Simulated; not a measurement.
# BiLa, PBE: a self-consistent calculation at fixed positions

Program: an electronic-structure code (development build), plane waves with its own PAW datasets. The cell is a known structure type with other elements put in, at an estimated volume. It was generated, and needn't be a real material.

## Input

Lengths are in Å, energies in eV and positions fractional. Keys for the starting density, mixing and convergence are left out.

```yaml
crystal:
  lattice:
    - [0.0, 3.298811, 3.298811]
    - [3.298811, 0.0, 3.298811]
    - [3.298811, 3.298811, 0.0]
  atoms:
    - { symbol: Bi, position: [0.0, 0.0, 0.0] }
    - { symbol: La, position: [0.5, 0.5, 0.5] }
kpoints:
  mp_grid: { grid: [5, 5, 5], shift: [0.0, 0.0, 0.0] }
magnetization:
  spin_polarized: false
scf:
  occupations: { method: tetrahedron }
  lower_state_search: "off"
hamiltonian:
  pseudopotentials: { kind: paw }
  xc: pbe
basis:
  ecutwfc: 420
```

## Result

- Free energy: -18648.7384 eV per cell, -9324.3692 eV per atom (its zero depends on the PAW datasets)
- Valence electrons: 26
- k-points at the start of the run: 10
- Spin: not polarised

Electrons near each atom are the smooth valence density's integral over a sphere (radii in Å: Bi 1.40, La 1.40). The spheres may overlap, only waves up to 11 Å⁻¹ are summed, and the values aren't ionic charges.

| Atom | Electrons |
|---|---|
| Bi 1 | 13.06 |
| La 2 | 8.17 |

Long-wave Fourier components of the smooth valence density, as its integral over the cell times exp(-iG·r), in electrons:

| h k l | d, Å | Re | Im |
|---|---|---|---|
| 0 0 1 | 3.809 | 4.36 | 0.00 |
| 0 1 0 | 3.809 | 4.36 | 0.00 |
| 1 0 0 | 3.809 | 4.36 | 0.00 |
| 1 1 1 | 3.809 | 4.36 | 0.00 |
| 0 1 1 | 3.299 | 13.3 | 0.00 |
| 1 0 1 | 3.299 | 13.3 | 0.00 |
| 1 1 0 | 3.299 | 13.3 | 0.00 |
| 0 1 -1 | 2.333 | 7.98 | 0.00 |
| 1 0 -1 | 2.333 | 7.98 | 0.00 |
| 1 1 2 | 2.333 | 7.98 | 0.00 |
| 1 2 1 | 2.333 | 7.98 | 0.00 |
| 1 -1 0 | 2.333 | 7.98 | 0.00 |
| 2 1 1 | 2.333 | 7.98 | 0.00 |
| 0 1 2 | 1.989 | 2.78 | 0.00 |

This state isn't known to be the ground state.
